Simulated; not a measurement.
# V2P2, PBE +U: a self-consistent calculation at fixed positions

Program: an electronic-structure code (development build), plane waves with its own PAW datasets. The cell is a known structure type with other elements put in, at an estimated volume. It was generated, and needn't be a real material.

## Input

Lengths are in Å, energies in eV and positions fractional. Keys for the starting density, mixing and convergence are left out.

```yaml
crystal:
  lattice:
    - [5.05907532, 2.52953766, 2.52953766]
    - [2.52953766, 5.05907532, 2.52953766]
    - [2.52953766, 2.52953766, 5.05907532]
  symmetry: { detect: false, time_reversal: true }
  atoms:
    - { symbol: V, position: [0.0, 0.0, 0.0], spin: 2.0 }
    - { symbol: V, position: [0.5, 0.5, 0.5], spin: -2.0 }
    - { symbol: P, position: [0.25, 0.25, 0.25] }
    - { symbol: P, position: [0.75, 0.75, 0.75] }
kpoints:
  mp_grid: { grid: [6, 6, 6], shift: [0.0, 0.0, 0.0] }
magnetization:
  spin_polarized: true
scf:
  occupations: { method: fermi_dirac }
hamiltonian:
  pseudopotentials: { kind: paw }
  xc: pbe
  hubbard:
    projectors: all-electron-ortho-atomic
    sites: [{ species: V, l: d, u_eff: 5.03 }]
basis:
  ecutwfc: 420
```

## Result

- Free energy: -7330.4546 eV per cell, -1832.6137 eV per atom (its zero depends on the PAW datasets)
- Energy extrapolated to zero smearing: -7330.4265 eV per cell
- Valence electrons: 36
- k-points at the start of the run: 112
- Spin: collinear
- Total spin moment of the cell: about -0.7 μB

Electrons near each atom are the smooth valence density's integral over a sphere (radii in Å: V 1.40, P 1.39). The spheres may overlap, only waves up to 11 Å⁻¹ are summed, and the values aren't ionic charges. The spin moments are the program's own, from other spheres that don't overlap.

| Atom | Electrons | Spin moment, μB |
|---|---|---|
| V 1 | 12.06 | 2.10 |
| V 2 | 12.13 | -2.48 |
| P 3 | 4.74 | -0.05 |
| P 4 | 4.74 | -0.05 |

Long-wave Fourier components of the smooth valence density, as the integral over the cell of the density times exp(-iG·r), in electrons:

| h k l | d, Å | Re | Im |
|---|---|---|---|
| 1 1 1 | 5.842 | -0.05 | 0.00 |
| 0 0 1 | 3.051 | -0.04 | 0.00 |
| 0 1 0 | 3.051 | -0.05 | 0.00 |
| 1 0 0 | 3.051 | -0.05 | 0.00 |
| 0 1 1 | 2.921 | 12.9 | 0.00 |
| 1 0 1 | 2.921 | 12.9 | 0.00 |
| 1 1 0 | 2.921 | 12.9 | 0.00 |
| 2 2 2 | 2.921 | 12.9 | 0.00 |
| 1 1 2 | 2.530 | 16.7 | 0.00 |
| 2 1 1 | 2.530 | 16.8 | 0.00 |
| 1 2 1 | 2.530 | 16.8 | 0.00 |
| 1 2 2 | 2.321 | -0.14 | 0.00 |
| 2 1 2 | 2.321 | -0.14 | 0.00 |
| 3 3 3 | 1.947 | -0.16 | 0.00 |

This state isn't known to be the ground state.
